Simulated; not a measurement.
# Cs2S4Ag6, PBE: a self-consistent calculation at fixed positions

Program: an electronic-structure code (development build), plane waves with its own PAW datasets. The cell matches entry 1509993 of the Crystallography Open Database, at 1.007 times its volume per atom.

## Input

Lengths are in Å, energies in eV and positions fractional. Keys for the starting density, mixing and convergence are left out.

```yaml
crystal:
  lattice:
    - [0.0, 4.33505, 0.0]
    - [8.106293, -2.167525, 0.0]
    - [3.516923, 0.0, -8.285338]
  atoms:
    - { symbol: Cs, position: [0.1356, 0.2712, 0.9572] }
    - { symbol: Cs, position: [0.8644, 0.7288, 0.0428] }
    - { symbol: S, position: [0.1924, 0.3848, 0.3167] }
    - { symbol: S, position: [0.8076, 0.6152, 0.6833] }
    - { symbol: Ag, position: [0.5954, 0.1908, 0.3527] }
    - { symbol: Ag, position: [0.4046, 0.8092, 0.6473] }
    - { symbol: Ag, position: [0.6886, 0.3772, 0.5752] }
    - { symbol: Ag, position: [0.3114, 0.6228, 0.4248] }
    - { symbol: Ag, position: [0.0564, 0.1128, 0.6028] }
    - { symbol: Ag, position: [0.9436, 0.8872, 0.3972] }
    - { symbol: S, position: [0.5215, 0.043, 0.7658] }
    - { symbol: S, position: [0.4785, 0.957, 0.2342] }
kpoints:
  mp_grid: { grid: [4, 3, 2], shift: [0.0, 0.0, 0.5] }
magnetization:
  spin_polarized: false
scf:
  occupations: { method: fermi_dirac, width: 0.1189 }
  lower_state_search: "off"
hamiltonian:
  pseudopotentials: { kind: paw }
  xc: pbe
basis:
  ecutwfc: 420
```

## Result

- Free energy: -60497.8068 eV per cell, -5041.4839 eV per atom (its zero depends on the PAW datasets)
- Energy extrapolated to zero smearing: -60497.7999 eV per cell
- Valence electrons: 156
- k-points at the start of the run: 12
- Spin: not polarised

Electrons near each atom are the smooth valence density's integral over a sphere (radii in Å: Cs 1.40, S 1.32, Ag 1.40). The spheres may overlap, only waves up to 11 Å⁻¹ are summed, and the values aren't ionic charges.

| Atom | Electrons |
|---|---|
| Cs 1 | 6.69 |
| Cs 2 | 6.69 |
| S 3 | 5.27 |
| S 4 | 5.27 |
| Ag 5 | 18.05 |
| Ag 6 | 18.05 |
| Ag 7 | 18.06 |
| Ag 8 | 18.06 |
| Ag 9 | 18.07 |
| Ag 10 | 18.07 |
| S 11 | 5.33 |
| S 12 | 5.33 |

Long-wave Fourier components of the smooth valence density, as its integral over the cell times exp(-iG·r), in electrons:

| h k l | d, Å | Re | Im |
|---|---|---|---|
| 0 0 1 | 8.285 | -70.7 | 0.00 |
| 0 1 0 | 7.462 | 14.7 | 0.00 |
| 0 1 1 | 7.091 | -5.14 | 0.00 |
| 0 1 -1 | 4.705 | -2.55 | 0.00 |
| 0 1 2 | 4.430 | -13.8 | 0.00 |
| 1 0 0 | 4.163 | -6.66 | 0.00 |
| 1 -1 0 | 4.163 | -6.66 | 0.00 |
| 0 0 2 | 4.143 | 12.7 | 0.00 |
| 0 2 1 | 4.045 | -1.35 | 0.00 |
| 1 0 1 | 3.894 | 7.73 | 0.00 |
| 1 -1 -1 | 3.894 | 7.73 | 0.00 |
| 0 2 0 | 3.731 | -17.2 | 0.00 |
| 1 0 -1 | 3.567 | 4.17 | 0.00 |
| 1 -1 1 | 3.567 | 4.17 | 0.00 |

This state isn't known to be the ground state.
